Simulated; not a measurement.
# Ni2O2Cl2, a composed functional: a self-consistent calculation at fixed positions

Program: an electronic-structure code (development build), plane waves with its own PAW datasets. The cell is a known structure type with other elements put in, at an estimated volume. It was generated, and needn't be a real material.

## Input

Lengths are in Å, energies in eV and positions fractional. Keys for the starting density, mixing and convergence are left out.

```yaml
crystal:
  lattice:
    - [3.5986439, 0.0, 0.0]
    - [0.0, 3.22209706, 0.0]
    - [0.0, 0.0, 8.03141096]
  atoms:
    - { symbol: Ni, position: [0.25, 0.25, 0.104], spin: 2.0 }
    - { symbol: Ni, position: [0.75, 0.75, 0.896], spin: 2.0 }
    - { symbol: O, position: [0.25, 0.75, 0.963] }
    - { symbol: O, position: [0.75, 0.25, 0.037] }
    - { symbol: Cl, position: [0.25, 0.75, 0.328] }
    - { symbol: Cl, position: [0.75, 0.25, 0.672] }
kpoints:
  mp_grid: { grid: [5, 6, 3], shift: [0, 0, 0] }
magnetization:
  spin_polarized: true
scf:
  occupations: { method: fermi_dirac }
hamiltonian:
  pseudopotentials: { kind: paw }
  xc: { preset: r2scan0, exx: 0.19 }
basis:
  ecutwfc: 500
```

## Result

- Free energy: -14989.5867 eV per cell, -2498.2645 eV per atom (its zero depends on the PAW datasets)
- Energy extrapolated to zero smearing: -14989.5773 eV per cell
- Valence electrons: 62
- k-points at the start of the run: 24
- Spin: collinear
- Total spin moment of the cell: about 2.0 μB

Electrons near each atom are the smooth valence density's integral over a sphere (radii in Å: Ni 1.38, O 0.95, Cl 1.28). The spheres may overlap, only waves up to 11 Å⁻¹ are summed, and the values aren't ionic charges. The spin moments are the program's own, from other spheres that don't overlap.

| Atom | Electrons | Spin moment, μB |
|---|---|---|
| Ni 1 | 18.10 | 1.25 |
| Ni 2 | 18.10 | 1.25 |
| O 3 | 5.76 | -0.19 |
| O 4 | 5.76 | -0.19 |
| Cl 5 | 6.15 | -0.11 |
| Cl 6 | 6.15 | -0.11 |

Long-wave Fourier components of the smooth valence density, as its integral over the cell times exp(-iG·r), in electrons:

| h k l | d, Å | Re | Im |
|---|---|---|---|
| 0 0 1 | 8.031 | 32.3 | 0.00 |
| 0 0 2 | 4.016 | 11.5 | 0.00 |
| 1 0 1 | 3.284 | -21.6 | 0.00 |
| 1 0 -1 | 3.284 | 21.6 | 0.00 |
| 0 1 1 | 2.990 | -12.1 | 0.00 |
| 0 1 -1 | 2.990 | 12.1 | 0.00 |
| 1 0 2 | 2.680 | -16.1 | 0.00 |
| 1 0 -2 | 2.680 | 16.1 | 0.00 |
| 0 0 3 | 2.677 | 2.48 | 0.00 |
| 0 1 2 | 2.513 | -31.3 | 0.00 |
| 0 1 -2 | 2.513 | 31.3 | 0.00 |
| 1 1 0 | 2.401 | -11.7 | 0.00 |
| 1 -1 0 | 2.401 | 11.7 | 0.00 |
| 1 1 1 | 2.300 | -13.3 | 0.00 |

This state isn't known to be the ground state.
